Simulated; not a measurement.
# SnI2, a composed functional: a self-consistent calculation at fixed positions

Program: an electronic-structure code (development build), plane waves with its own PAW datasets. The cell is a known structure type with other elements put in, at an estimated volume. It was generated, and needn't be a real material.

## Input

Lengths are in Å, energies in eV and positions fractional. Keys for the starting density, mixing and convergence are left out.

```yaml
crystal:
  lattice:
    - [4.424771, 0.0, 0.0]
    - [-2.212385, 3.831968, 0.0]
    - [0.0, 0.0, 6.777525]
  atoms:
    - { symbol: Sn, position: [0.0, 0.0, 0.0] }
    - { symbol: I, position: [0.33333, 0.66667, 0.265] }
    - { symbol: I, position: [0.66667, 0.33333, 0.735] }
kpoints:
  mp_grid: { grid: [5, 5, 3], shift: [0.0, 0.0, 0.0] }
magnetization:
  spin_polarized: false
scf:
  occupations: { method: cold, width: 0.0433 }
  lower_state_search: "off"
hamiltonian:
  pseudopotentials: { kind: paw }
  xc: { exchange: { rpbe: 0.22, rpw86: 0.78 }, correlation: pbe }
basis:
  ecutwfc: 420
```

## Result

- Free energy: -21178.0434 eV per cell, -7059.3478 eV per atom (its zero depends on the PAW datasets)
- Energy extrapolated to zero smearing: -21178.0434 eV per cell
- Valence electrons: 48
- k-points at the start of the run: 12
- Spin: not polarised

Electrons near each atom are the smooth valence density's integral over a sphere (radii in Å: Sn 1.40, I 1.40). The spheres may overlap, only waves up to 11 Å⁻¹ are summed, and the values aren't ionic charges.

| Atom | Electrons |
|---|---|
| Sn 1 | 12.03 |
| I 2 | 15.08 |
| I 3 | 15.08 |

Long-wave Fourier components of the smooth valence density, as the integral over the cell of the density times exp(-iG·r), in electrons:

| h k l | d, Å | Re | Im |
|---|---|---|---|
| 0 0 1 | 6.777 | 9.32 | 0.00 |
| 0 1 0 | 3.832 | -2.46 | 0.00 |
| 1 0 0 | 3.832 | -2.46 | 0.00 |
| 1 -1 0 | 3.832 | -2.46 | 0.00 |
| 0 0 2 | 3.389 | -13.0 | 0.00 |
| 0 1 1 | 3.336 | 28.8 | 0.00 |
| 0 1 -1 | 3.336 | -9.18 | 0.00 |
| 1 0 1 | 3.336 | -9.18 | 0.00 |
| 1 0 -1 | 3.336 | 28.8 | 0.00 |
| 1 -1 1 | 3.336 | 28.8 | 0.00 |
| 1 -1 -1 | 3.336 | -9.18 | 0.00 |
| 0 1 2 | 2.538 | 12.7 | 0.00 |
| 0 1 -2 | 2.538 | 18.1 | 0.00 |
| 1 0 2 | 2.538 | 18.1 | 0.00 |

This state isn't known to be the ground state.
